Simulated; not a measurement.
# S4Rh2Ni, PBE: a self-consistent calculation at fixed positions

Program: an electronic-structure code (development build), plane waves with its own PAW datasets. The cell is a known structure type with other elements put in, then strained and with its atoms displaced. It was generated, and needn't be a real material.

## Input

Lengths are in Å, energies in eV and positions fractional. Keys for the starting density, mixing and convergence are left out.

```yaml
crystal:
  lattice:
    - [-0.02336, 3.40194, -0.103389]
    - [5.982307, -1.740398, 0.002448]
    - [2.936995, 0.137525, -5.397862]
  atoms:
    - { symbol: S, position: [0.110798, 0.205642, 0.570297] }
    - { symbol: S, position: [0.938761, 0.77377, 0.447617] }
    - { symbol: S, position: [0.632746, 0.253932, 0.030121] }
    - { symbol: S, position: [0.353378, 0.779704, 0.959718] }
    - { symbol: Rh, position: [0.801505, 0.494103, 0.299688] }
    - { symbol: Rh, position: [0.294392, 0.528947, 0.738251] }
    - { symbol: Ni, position: [0.974322, 0.951873, 0.024136] }
kpoints:
  mp_grid: { grid: [6, 4, 4], shift: [0.5, 0.0, 0.5] }
magnetization:
  spin_polarized: false
scf:
  occupations: { method: fermi_dirac }
  lower_state_search: "off"
hamiltonian:
  pseudopotentials: { kind: paw }
  xc: pbe
basis:
  ecutwfc: 420
```

## Result

- Free energy: -22255.1773 eV per cell, -3179.3110 eV per atom (its zero depends on the PAW datasets)
- Energy extrapolated to zero smearing: -22255.1024 eV per cell
- Valence electrons: 76
- k-points at the start of the run: 48
- Spin: not polarised

Electrons near each atom are the smooth valence density's integral over a sphere (radii in Å: S 1.32, Rh 1.40, Ni 1.38). The spheres may overlap, only waves up to 11 Å⁻¹ are summed, and the values aren't ionic charges.

| Atom | Electrons |
|---|---|
| S 1 | 5.30 |
| S 2 | 5.53 |
| S 3 | 5.35 |
| S 4 | 5.67 |
| Rh 5 | 16.48 |
| Rh 6 | 16.34 |
| Ni 7 | 18.28 |

Long-wave Fourier components of the smooth valence density, as its integral over the cell times exp(-iG·r), in electrons:

| h k l | d, Å | Re | Im |
|---|---|---|---|
| 0 0 1 | 5.366 | 11.0 | -1.05 |
| 0 1 0 | 5.218 | -10.4 | 6.92 |
| 0 1 1 | 5.217 | 18.6 | 2.06 |
| 1 -1 0 | 3.270 | 10.2 | -2.92 |
| 1 0 0 | 3.192 | 15.4 | 1.19 |
| 0 1 -1 | 3.069 | 17.4 | 5.73 |
| 0 1 2 | 3.068 | 28.9 | -6.17 |
| 1 0 1 | 3.030 | 27.4 | -7.98 |
| 0 2 1 | 2.985 | 12.7 | 7.12 |
| 1 -1 -1 | 2.918 | 29.1 | -2.27 |
| 0 0 2 | 2.683 | 1.55 | 0.32 |
| 1 -1 1 | 2.681 | -12.2 | 2.84 |
| 0 2 0 | 2.609 | 21.3 | 4.88 |
| 0 2 2 | 2.609 | -12.4 | 11.3 |

This state isn't known to be the ground state.
